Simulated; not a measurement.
# Pt4Sc4Si4, PBE: a self-consistent calculation at fixed positions

Program: an electronic-structure code (development build), plane waves with its own PAW datasets. The cell is a known structure type with other elements put in, at an estimated volume. It was generated, and needn't be a real material.

## Input

Lengths are in Å, energies in eV and positions fractional. Keys for the starting density, mixing and convergence are left out.

```yaml
crystal:
  lattice:
    - [6.777557, 0.0, 0.0]
    - [0.0, 4.008488, 0.0]
    - [0.0, 0.0, 7.745853]
  atoms:
    - { symbol: Pt, position: [0.14563, 0.25, 0.0638] }
    - { symbol: Pt, position: [0.35437, 0.75, 0.5638] }
    - { symbol: Pt, position: [0.64563, 0.25, 0.4362] }
    - { symbol: Pt, position: [0.85437, 0.75, 0.9362] }
    - { symbol: Sc, position: [0.02422, 0.25, 0.67823] }
    - { symbol: Sc, position: [0.47578, 0.75, 0.17823] }
    - { symbol: Sc, position: [0.52422, 0.25, 0.82177] }
    - { symbol: Sc, position: [0.97578, 0.75, 0.32177] }
    - { symbol: Si, position: [0.26297, 0.25, 0.37804] }
    - { symbol: Si, position: [0.23703, 0.75, 0.87804] }
    - { symbol: Si, position: [0.76297, 0.25, 0.12196] }
    - { symbol: Si, position: [0.73703, 0.75, 0.62196] }
kpoints:
  mp_grid: { grid: [3, 5, 3], shift: [0.5, 0.0, 0.5] }
magnetization:
  spin_polarized: false
scf:
  occupations: { method: fermi_dirac }
  lower_state_search: "off"
hamiltonian:
  pseudopotentials: { kind: paw }
  xc: pbe
basis:
  ecutwfc: 420
```

## Result

- Free energy: -61192.0615 eV per cell, -5099.3385 eV per atom (its zero depends on the PAW datasets)
- Energy extrapolated to zero smearing: -61191.9150 eV per cell
- Valence electrons: 132
- k-points at the start of the run: 12
- Spin: not polarised

Electrons near each atom are the smooth valence density's integral over a sphere (radii in Å: Pt 1.40, Sc 1.40, Si 1.40). The spheres may overlap, only waves up to 11 Å⁻¹ are summed, and the values aren't ionic charges.

| Atom | Electrons |
|---|---|
| Pt 1 | 17.05 |
| Pt 2 | 17.05 |
| Pt 3 | 17.05 |
| Pt 4 | 17.05 |
| Sc 5 | 9.51 |
| Sc 6 | 9.51 |
| Sc 7 | 9.51 |
| Sc 8 | 9.51 |
| Si 9 | 3.55 |
| Si 10 | 3.55 |
| Si 11 | 3.55 |
| Si 12 | 3.55 |

Long-wave Fourier components of the smooth valence density, as its integral over the cell times exp(-iG·r), in electrons:

| h k l | d, Å | Re | Im |
|---|---|---|---|
| 1 0 1 | 5.101 | 19.0 | 0.00 |
| 1 0 -1 | 5.101 | 19.0 | 0.00 |
| 0 0 2 | 3.873 | 18.0 | 0.00 |
| 0 1 1 | 3.560 | 1.90 | 0.00 |
| 0 1 -1 | 3.560 | -1.90 | 0.00 |
| 2 0 0 | 3.389 | 8.38 | 0.00 |
| 1 0 2 | 3.363 | -24.9 | 0.00 |
| 1 0 -2 | 3.363 | 24.9 | 0.00 |
| 1 1 1 | 3.152 | -27.9 | 0.00 |
| 1 1 -1 | 3.152 | -27.9 | 0.00 |
| 1 -1 1 | 3.152 | 27.9 | 0.00 |
| 1 -1 -1 | 3.152 | 27.9 | 0.00 |
| 2 0 1 | 3.105 | -9.40 | 0.00 |
| 2 0 -1 | 3.105 | 9.40 | 0.00 |

This state isn't known to be the ground state.
